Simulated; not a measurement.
# Pa, a composed functional: a self-consistent calculation at fixed positions

Program: an electronic-structure code (development build), plane waves with its own PAW datasets. The cell is a known structure type with other elements put in, at an estimated volume. It was generated, and needn't be a real material.

## Input

Lengths are in Å, energies in eV and positions fractional. Keys for the starting density, mixing and convergence are left out.

```yaml
crystal:
  lattice:
    - [0.0, 2.358066, 2.358066]
    - [2.358066, 0.0, 2.358066]
    - [2.358066, 2.358066, 0.0]
  atoms:
    - { symbol: Pa, position: [0.0, 0.0, 0.0] }
kpoints:
  mp_grid: { grid: [4, 4, 4], shift: [0, 0, 0] }
magnetization:
  spin_polarized: false
scf:
  occupations: { method: methfessel_paxton, width: 0.0826 }
hamiltonian:
  pseudopotentials: { kind: paw }
  xc:
    exchange: pbe
    correlation: pbe
    exx: { coeff: 0.443, omega: 0.225 }
basis:
  ecutwfc: 420
```

## Result

The hybrid ran on the mesh above. Its free energy and density were then corrected to a 7×7×7 mesh, by adding the change that a PBE run showed between the two meshes.

- Free energy: -13649.2998 eV per cell, -13649.2998 eV per atom (its zero depends on the PAW datasets)
- Valence electrons: 13
- k-points at the start of the run: 8
- Spin: not polarised

Electrons near each atom are the smooth valence density's integral over a sphere (radii in Å: Pa 1.40). The spheres may overlap, only waves up to 11 Å⁻¹ are summed, and the values aren't ionic charges.

| Atom | Electrons |
|---|---|
| Pa 1 | 9.73 |

Long-wave Fourier components of the smooth valence density, as its integral over the cell times exp(-iG·r), in electrons:

| h k l | d, Å | Re | Im |
|---|---|---|---|
| 0 0 1 | 2.723 | 3.64 | 0.00 |
| 0 1 0 | 2.723 | 3.64 | 0.00 |
| 1 0 0 | 2.723 | 3.64 | 0.00 |
| 1 1 1 | 2.723 | 3.64 | 0.00 |
| 0 1 1 | 2.358 | 2.51 | 0.00 |
| 1 0 1 | 2.358 | 2.51 | 0.00 |
| 1 1 0 | 2.358 | 2.51 | 0.00 |
| 1 2 1 | 1.667 | 0.67 | 0.00 |
| 2 1 1 | 1.667 | 0.67 | 0.00 |
| 0 1 -1 | 1.667 | 0.67 | 0.00 |
| 1 0 -1 | 1.667 | 0.67 | 0.00 |
| 1 1 2 | 1.667 | 0.67 | 0.00 |
| 1 -1 0 | 1.667 | 0.67 | 0.00 |
| 0 0 2 | 1.361 | -0.13 | 0.00 |

This state isn't known to be the ground state.
